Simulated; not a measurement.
# Br4Cu4Se4Hg4, PBEsol: a self-consistent calculation at fixed positions

Program: an electronic-structure code (development build), plane waves with its own PAW datasets. The cell is a slab in vacuum. It was generated, and needn't be a real material.

## Input

Lengths are in Å, energies in eV and positions fractional. Keys for the starting density, mixing and convergence are left out.

```yaml
crystal:
  lattice:
    - [10.853312, 0.0, 0.0]
    - [-0.021377, -9.047868, 0.0]
    - [0.0, 0.0, 20.36581979]
  atoms:
    - { symbol: Br, position: [0.230223, 0.464009, 0.42072642] }
    - { symbol: Br, position: [0.661919, 0.527557, 0.50771426] }
    - { symbol: Cu, position: [0.947168, 0.206794, 0.58263404] }
    - { symbol: Cu, position: [0.381625, 0.223998, 0.44595854] }
    - { symbol: Cu, position: [0.528818, 0.782264, 0.48726659] }
    - { symbol: Cu, position: [0.793802, 0.772391, 0.54686981] }
    - { symbol: Br, position: [0.233574, 0.022012, 0.41736596] }
    - { symbol: Br, position: [0.66135, 0.984248, 0.51440216] }
    - { symbol: Se, position: [0.96598, 0.756456, 0.46632368] }
    - { symbol: Se, position: [0.364137, 0.74192, 0.56139613] }
    - { symbol: Se, position: [0.384409, 0.229562, 0.56573989] }
    - { symbol: Se, position: [0.936908, 0.245297, 0.4572859] }
    - { symbol: Hg, position: [0.165288, 0.765312, 0.51366863] }
    - { symbol: Hg, position: [0.737435, 0.224556, 0.42178508] }
    - { symbol: Hg, position: [0.953898, 0.491496, 0.47031359] }
    - { symbol: Hg, position: [0.380543, 0.485665, 0.56199903] }
kpoints:
  mp_grid: { grid: [2, 2, 1], shift: [0.5, 0.5, 0.0] }
magnetization:
  spin_polarized: false
scf:
  occupations: { method: fermi_dirac }
  lower_state_search: "off"
hamiltonian:
  pseudopotentials: { kind: paw }
  xc: pbesol
efield:
  axis: 3
  dipole_correction: true
basis:
  ecutwfc: 420
```

## Result

- Free energy: -113664.1665 eV per cell, -7104.0104 eV per atom (its zero depends on the PAW datasets)
- Energy extrapolated to zero smearing: -113663.9886 eV per cell
- Valence electrons: 248
- k-points at the start of the run: 2
- Spin: not polarised

Electrons near each atom are the smooth valence density's integral over a sphere (radii in Å: Br 1.40, Cu 1.40, Se 1.40, Hg 1.40). The spheres may overlap, only waves up to 11 Å⁻¹ are summed, and the values aren't ionic charges.

| Atom | Electrons |
|---|---|
| Br 1 | 5.98 |
| Br 2 | 5.99 |
| Cu 3 | 17.95 |
| Cu 4 | 18.13 |
| Cu 5 | 18.30 |
| Cu 6 | 18.19 |
| Br 7 | 6.00 |
| Br 8 | 6.06 |
| Se 9 | 15.18 |
| Se 10 | 15.29 |
| Se 11 | 15.03 |
| Se 12 | 15.34 |
| Hg 13 | 18.71 |
| Hg 14 | 18.60 |
| Hg 15 | 18.78 |
| Hg 16 | 18.78 |

Long-wave Fourier components of the smooth valence density, as the integral over the cell of the density times exp(-iG·r), in electrons:

| h k l | d, Å | Re | Im |
|---|---|---|---|
| 0 0 1 | 20.366 | -231 | 2.19 |
| 1 0 0 | 10.853 | 5.22 | -5.31 |
| 0 0 2 | 10.183 | 186 | -3.99 |
| 1 0 1 | 9.578 | 2.64 | -3.54 |
| 1 0 -1 | 9.578 | -12.9 | 11.9 |
| 0 1 0 | 9.048 | -16.2 | -2.63 |
| 0 1 1 | 8.269 | 3.19 | -5.35 |
| 0 1 -1 | 8.269 | 28.3 | -0.14 |
| 1 0 2 | 7.426 | -9.21 | 13.5 |
| 1 0 -2 | 7.426 | 19.0 | -16.1 |
| 1 -1 0 | 6.958 | -10.2 | 14.5 |
| 1 1 0 | 6.942 | 2.17 | 6.72 |
| 0 0 3 | 6.789 | -125 | 4.65 |
| 0 1 2 | 6.764 | 8.85 | 21.3 |

This state isn't known to be the ground state.
